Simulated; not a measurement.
# Zr2Ir, r2SCANh: a self-consistent calculation at fixed positions

Program: an electronic-structure code (development build), plane waves with its own PAW datasets. The cell is a known structure type with other elements put in, then strained and with its atoms displaced. It was generated, and needn't be a real material.

## Input

Lengths are in Å, energies in eV and positions fractional. Keys for the starting density, mixing and convergence are left out.

```yaml
crystal:
  lattice:
    - [0.005264, 3.144517, 0.001082]
    - [3.146541, 0.005264, -0.015798]
    - [1.603665, 1.572989, -5.49578]
  atoms:
    - { symbol: Zr, position: [0.337148, 0.37829, 0.322781] }
    - { symbol: Zr, position: [0.616781, 0.622923, 0.674092] }
    - { symbol: Ir, position: [0.010278, 0.950089, 0.001293] }
kpoints:
  mp_grid: { grid: [4, 4, 2], shift: [0, 0, 0] }
magnetization:
  spin_polarized: false
scf:
  occupations: { method: fermi_dirac, width: 0.0208 }
hamiltonian:
  pseudopotentials: { kind: paw }
  xc: r2scanh
basis:
  ecutwfc: 500
```

## Result

The hybrid ran on the mesh above. Its free energy and density were then corrected to a 6×6×4 mesh, by adding the change that an r2SCAN run showed between the two meshes.

- Free energy: -20337.9199 eV per cell, -6779.3066 eV per atom (its zero depends on the PAW datasets)
- Valence electrons: 41
- k-points at the start of the run: 20
- Spin: not polarised

Electrons near each atom are the smooth valence density's integral over a sphere (radii in Å: Zr 1.40, Ir 1.40). The spheres may overlap, only waves up to 11 Å⁻¹ are summed, and the values aren't ionic charges.

| Atom | Electrons |
|---|---|
| Zr 1 | 10.31 |
| Zr 2 | 10.27 |
| Ir 3 | 16.08 |

Long-wave Fourier components of the smooth valence density, as its integral over the cell times exp(-iG·r), in electrons:

| h k l | d, Å | Re | Im |
|---|---|---|---|
| 0 0 1 | 5.488 | 5.80 | -0.20 |
| 0 1 1 | 3.033 | 6.06 | 3.04 |
| 1 0 0 | 3.023 | 2.51 | -1.78 |
| 1 0 1 | 3.022 | 5.31 | -1.48 |
| 0 1 0 | 3.017 | 1.00 | 3.18 |
| 0 0 2 | 2.744 | 2.82 | -0.28 |
| 0 1 2 | 2.398 | 15.8 | 2.36 |
| 1 0 -1 | 2.386 | 15.8 | 0.70 |
| 1 0 2 | 2.384 | 16.0 | 0.79 |
| 0 1 -1 | 2.374 | 15.1 | 2.26 |
| 1 1 1 | 2.228 | 13.6 | 2.68 |
| 1 -1 0 | 2.220 | 13.7 | -1.41 |
| 1 1 2 | 2.069 | 0.93 | 0.58 |
| 1 -1 -1 | 2.064 | 2.04 | -2.65 |

This state isn't known to be the ground state.
